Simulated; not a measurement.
# H, r2SCAN: a self-consistent calculation at fixed positions

Program: an electronic-structure code (development build), plane waves with its own PAW datasets. The system is an isolated atom, molecule or cluster in a periodic box.

## Input

Lengths are in Å, energies in eV and positions fractional. Keys for the starting density, mixing and convergence are left out.

```yaml
crystal:
  lattice:
    - [8.774656, 0.0, 0.0]
    - [0.0, 8.774656, 0.0]
    - [0.0, 0.0, 8.774656]
  atoms:
    - { symbol: H, position: [0.5, 0.5, 0.5], spin: 1.0 }
kpoints:
  mp_grid: { grid: [1, 1, 1], shift: [0.0, 0.0, 0.0] }
magnetization:
  spin_polarized: true
scf:
  occupations: { method: gaussian, width: 0.0113 }
hamiltonian:
  pseudopotentials: { kind: paw }
  xc: r2scan
basis:
  ecutwfc: 500
```

## Result

- Free energy: -13.6103 eV per cell, -13.6103 eV per atom (its zero depends on the PAW datasets)
- Energy extrapolated to zero smearing: -13.6103 eV per cell
- Valence electrons: 1
- k-points at the start of the run: 1
- Spin: collinear
- Total spin moment of the cell: about 1.0 μB

Electrons near each atom are the smooth valence density's integral over a sphere (radii in Å: H 0.66). The spheres may overlap, only waves up to 11 Å⁻¹ are summed, and the values aren't ionic charges. The spin moments are the program's own, from other spheres that don't overlap.

| Atom | Electrons | Spin moment, μB |
|---|---|---|
| H 1 | 0.45 | 1.00 |

Long-wave Fourier components of the smooth valence density, as its integral over the cell times exp(-iG·r), in electrons:

| h k l | d, Å | Re | Im |
|---|---|---|---|
| 0 0 1 | 8.775 | -0.93 | 0.00 |
| 0 1 0 | 8.775 | -0.93 | 0.00 |
| 1 0 0 | 8.775 | -0.93 | 0.00 |
| 0 1 1 | 6.205 | 0.87 | 0.00 |
| 0 1 -1 | 6.205 | 0.87 | 0.00 |
| 1 0 1 | 6.205 | 0.87 | 0.00 |
| 1 0 -1 | 6.205 | 0.87 | 0.00 |
| 1 1 0 | 6.205 | 0.87 | 0.00 |
| 1 -1 0 | 6.205 | 0.87 | 0.00 |
| 1 1 1 | 5.066 | -0.81 | 0.00 |
| 1 1 -1 | 5.066 | -0.81 | 0.00 |
| 1 -1 1 | 5.066 | -0.81 | 0.00 |
| 1 -1 -1 | 5.066 | -0.81 | 0.00 |
| 0 0 2 | 4.387 | 0.76 | 0.00 |

This state isn't known to be the ground state.
